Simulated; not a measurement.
# K2Se4Nb2, a composed functional: a self-consistent calculation at fixed positions

Program: an electronic-structure code (development build), plane waves with its own PAW datasets. The cell is strained, with displaced atoms. It was generated, and needn't be a real material.

## Input

Lengths are in Å, energies in eV and positions fractional. Keys for the starting density, mixing and convergence are left out.

```yaml
crystal:
  lattice:
    - [3.507083, -0.002692, -0.003615]
    - [-1.755873, 3.029374, 0.00272]
    - [-0.017701, 0.005158, 17.146575]
  atoms:
    - { symbol: K, position: [0.007459, 0.003703, 0.003861] }
    - { symbol: K, position: [0.986019, 0.01211, 0.512266] }
    - { symbol: Se, position: [0.366937, 0.656628, 0.137902] }
    - { symbol: Se, position: [0.675201, 0.338717, 0.652969] }
    - { symbol: Se, position: [0.315527, 0.643144, 0.350373] }
    - { symbol: Se, position: [0.663841, 0.350174, 0.854449] }
    - { symbol: Nb, position: [0.00348, 0.98782, 0.235797] }
    - { symbol: Nb, position: [0.033822, 0.040404, 0.754241] }
kpoints:
  mp_grid: { grid: [6, 6, 1], shift: [0.5, 0.5, 0.0] }
magnetization:
  spin_polarized: false
scf:
  occupations: { method: fermi_dirac, width: 0.0186 }
  lower_state_search: "off"
hamiltonian:
  pseudopotentials: { kind: paw }
  xc:
    exchange: { pbe: { weight: 1.0, kappa: 0.639, mu: 0.2038 } }
    correlation: { pbe: { weight: 1.0, beta: 0.0511 } }
basis:
  ecutwfc: 420
```

## Result

- Free energy: -34017.7943 eV per cell, -4252.2243 eV per atom (its zero depends on the PAW datasets)
- Energy extrapolated to zero smearing: -34017.7943 eV per cell
- Valence electrons: 108
- k-points at the start of the run: 18
- Spin: not polarised

Electrons near each atom are the smooth valence density's integral over a sphere (radii in Å: K 1.40, Se 1.40, Nb 1.40). The spheres may overlap, only waves up to 11 Å⁻¹ are summed, and the values aren't ionic charges.

| Atom | Electrons |
|---|---|
| K 1 | 7.94 |
| K 2 | 7.89 |
| Se 3 | 15.24 |
| Se 4 | 15.18 |
| Se 5 | 14.99 |
| Se 6 | 15.18 |
| Nb 7 | 11.16 |
| Nb 8 | 11.29 |

Long-wave Fourier components of the smooth valence density, as its integral over the cell times exp(-iG·r), in electrons:

| h k l | d, Å | Re | Im |
|---|---|---|---|
| 0 0 1 | 17.146 | 3.01 | 1.17 |
| 0 0 2 | 8.573 | -23.6 | -3.19 |
| 0 0 3 | 5.715 | -1.45 | -1.92 |
| 0 0 4 | 4.287 | -14.5 | -1.79 |
| 0 0 5 | 3.429 | -2.21 | 1.43 |
| 1 -1 0 | 3.037 | 5.96 | 1.13 |
| 1 0 0 | 3.033 | 1.27 | -0.36 |
| 0 1 0 | 3.028 | -1.59 | -2.17 |
| 1 -1 -1 | 2.991 | -27.6 | 0.90 |
| 1 -1 1 | 2.989 | 33.1 | -2.06 |
| 1 0 -1 | 2.987 | 26.3 | -0.72 |
| 1 0 1 | 2.986 | -30.2 | 0.76 |
| 0 1 1 | 2.982 | 30.7 | 1.44 |
| 0 1 -1 | 2.982 | -30.2 | 0.69 |

This state isn't known to be the ground state.
